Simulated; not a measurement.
# Pb8Ca2, r2SCAN: a self-consistent calculation at fixed positions

Program: an electronic-structure code (development build), plane waves with its own PAW datasets. The cell is a known structure type with other elements put in, at an estimated volume. It was generated, and needn't be a real material.

## Input

Lengths are in Å, energies in eV and positions fractional. Keys for the starting density, mixing and convergence are left out.

```yaml
crystal:
  lattice:
    - [-4.392357, 4.392357, 3.863887]
    - [4.392357, -4.392357, 3.863887]
    - [4.392357, 4.392357, -3.863887]
  atoms:
    - { symbol: Pb, position: [0.3625, 0.7992, 0.5633] }
    - { symbol: Pb, position: [0.7992, 0.7359, 0.4367] }
    - { symbol: Pb, position: [0.7359, 0.7992, 0.9367] }
    - { symbol: Pb, position: [0.7992, 0.3625, 0.0633] }
    - { symbol: Pb, position: [0.6375, 0.2008, 0.4367] }
    - { symbol: Pb, position: [0.2008, 0.6375, 0.9367] }
    - { symbol: Pb, position: [0.2641, 0.2008, 0.0633] }
    - { symbol: Pb, position: [0.2008, 0.2641, 0.5633] }
    - { symbol: Ca, position: [0.875, 0.125, 0.75] }
    - { symbol: Ca, position: [0.125, 0.875, 0.25] }
kpoints:
  mp_grid: { grid: [3, 3, 3], shift: [0.5, 0.5, 0.5] }
magnetization:
  spin_polarized: false
scf:
  occupations: { method: gaussian, width: 0.2724 }
  lower_state_search: "off"
hamiltonian:
  pseudopotentials: { kind: paw }
  xc: r2scan
basis:
  ecutwfc: 500
```

## Result

- Free energy: -99007.3087 eV per cell, -9900.7309 eV per atom (its zero depends on the PAW datasets)
- Energy extrapolated to zero smearing: -99007.1798 eV per cell
- Valence electrons: 132
- k-points at the start of the run: 6
- Spin: not polarised

Electrons near each atom are the smooth valence density's integral over a sphere (radii in Å: Pb 1.40, Ca 1.40). The spheres may overlap, only waves up to 11 Å⁻¹ are summed, and the values aren't ionic charges.

| Atom | Electrons |
|---|---|
| Pb 1 | 12.05 |
| Pb 2 | 12.05 |
| Pb 3 | 12.05 |
| Pb 4 | 12.05 |
| Pb 5 | 12.05 |
| Pb 6 | 12.05 |
| Pb 7 | 12.05 |
| Pb 8 | 12.05 |
| Ca 9 | 8.86 |
| Ca 10 | 8.86 |

Long-wave Fourier components of the smooth valence density, as its integral over the cell times exp(-iG·r), in electrons:

| h k l | d, Å | Re | Im |
|---|---|---|---|
| 0 1 0 | 5.802 | 8.65 | 0.00 |
| 0 1 -1 | 5.802 | -8.65 | 0.00 |
| 1 0 0 | 5.802 | 8.65 | 0.00 |
| 1 0 -1 | 5.802 | 8.65 | 0.00 |
| 1 -1 1 | 4.392 | -26.8 | 0.00 |
| 1 -1 -1 | 4.392 | 26.8 | 0.00 |
| 0 1 1 | 3.502 | -11.1 | 0.00 |
| 0 1 -2 | 3.502 | 11.1 | 0.00 |
| 1 0 1 | 3.502 | 11.1 | 0.00 |
| 1 0 -2 | 3.502 | 11.1 | 0.00 |
| 1 -2 0 | 3.502 | 11.1 | 0.00 |
| 1 -2 1 | 3.502 | 11.1 | 0.00 |
| 2 -1 0 | 3.502 | 11.1 | 0.00 |
| 2 -1 -1 | 3.502 | -11.1 | 0.00 |

This state isn't known to be the ground state.
